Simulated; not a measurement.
# Te6Rb2Hf2Ag2, PBE: a self-consistent calculation at fixed positions

Program: an electronic-structure code (development build), plane waves with its own PAW datasets. The cell is strained, with displaced atoms. It was generated, and needn't be a real material.

## Input

Lengths are in Å, energies in eV and positions fractional. Keys for the starting density, mixing and convergence are left out.

```yaml
crystal:
  lattice:
    - [9.148365, -0.082217, -0.034349]
    - [-0.038533, 4.121552, 0.129629]
    - [-4.08598, 0.347338, 10.423326]
  atoms:
    - { symbol: Te, position: [0.105365, 0.778541, 0.847547] }
    - { symbol: Te, position: [0.917512, 0.26536, 0.133017] }
    - { symbol: Rb, position: [0.727132, 0.281324, 0.70175] }
    - { symbol: Rb, position: [0.236904, 0.771437, 0.282594] }
    - { symbol: Te, position: [0.453286, 0.269799, 0.142062] }
    - { symbol: Te, position: [0.552433, 0.735919, 0.869981] }
    - { symbol: Hf, position: [0.706068, 0.770945, 0.156507] }
    - { symbol: Hf, position: [0.305985, 0.226031, 0.84189] }
    - { symbol: Te, position: [0.736165, 0.771483, 0.428103] }
    - { symbol: Te, position: [0.243282, 0.239583, 0.568538] }
    - { symbol: Ag, position: [0.065275, 0.742051, 0.606013] }
    - { symbol: Ag, position: [0.928503, 0.209031, 0.403993] }
kpoints:
  mp_grid: { grid: [2, 5, 2], shift: [0.0, 0.0, 0.5] }
magnetization:
  spin_polarized: false
scf:
  occupations: { method: gaussian, width: 0.1961 }
  lower_state_search: "off"
hamiltonian:
  pseudopotentials: { kind: paw }
  xc: pbe
basis:
  ecutwfc: 420
```

## Result

- Free energy: -95046.3122 eV per cell, -7920.5260 eV per atom (its zero depends on the PAW datasets)
- Energy extrapolated to zero smearing: -95046.2935 eV per cell
- Valence electrons: 204
- k-points at the start of the run: 10
- Spin: not polarised

Electrons near each atom are the smooth valence density's integral over a sphere (radii in Å: Te 1.40, Rb 1.40, Hf 1.40, Ag 1.40). The spheres may overlap, only waves up to 11 Å⁻¹ are summed, and the values aren't ionic charges.

| Atom | Electrons |
|---|---|
| Te 1 | 14.33 |
| Te 2 | 14.19 |
| Rb 3 | 7.46 |
| Rb 4 | 7.47 |
| Te 5 | 14.15 |
| Te 6 | 14.21 |
| Hf 7 | 23.71 |
| Hf 8 | 23.85 |
| Te 9 | 14.19 |
| Te 10 | 14.21 |
| Ag 11 | 18.18 |
| Ag 12 | 18.12 |

Long-wave Fourier components of the smooth valence density, as its integral over the cell times exp(-iG·r), in electrons:

| h k l | d, Å | Re | Im |
|---|---|---|---|
| 0 0 1 | 10.393 | 5.24 | 0.95 |
| 1 0 0 | 8.505 | 12.7 | -0.18 |
| 1 0 -1 | 8.233 | -87.7 | -0.01 |
| 1 0 1 | 5.642 | 13.7 | -0.95 |
| 1 0 -2 | 5.408 | -4.92 | 8.66 |
| 0 0 2 | 5.197 | -11.9 | -2.00 |
| 2 0 -1 | 4.569 | -12.9 | 3.30 |
| 2 0 0 | 4.252 | -20.0 | -4.38 |
| 2 0 -2 | 4.117 | 18.0 | 4.94 |
| 0 1 0 | 4.115 | 9.33 | 0.39 |
| 0 1 1 | 3.909 | -1.37 | -0.92 |
| 1 0 2 | 3.849 | 27.6 | -0.50 |
| 0 1 -1 | 3.749 | -3.46 | 1.98 |
| 1 -1 -1 | 3.746 | -23.7 | -0.10 |

This state isn't known to be the ground state.
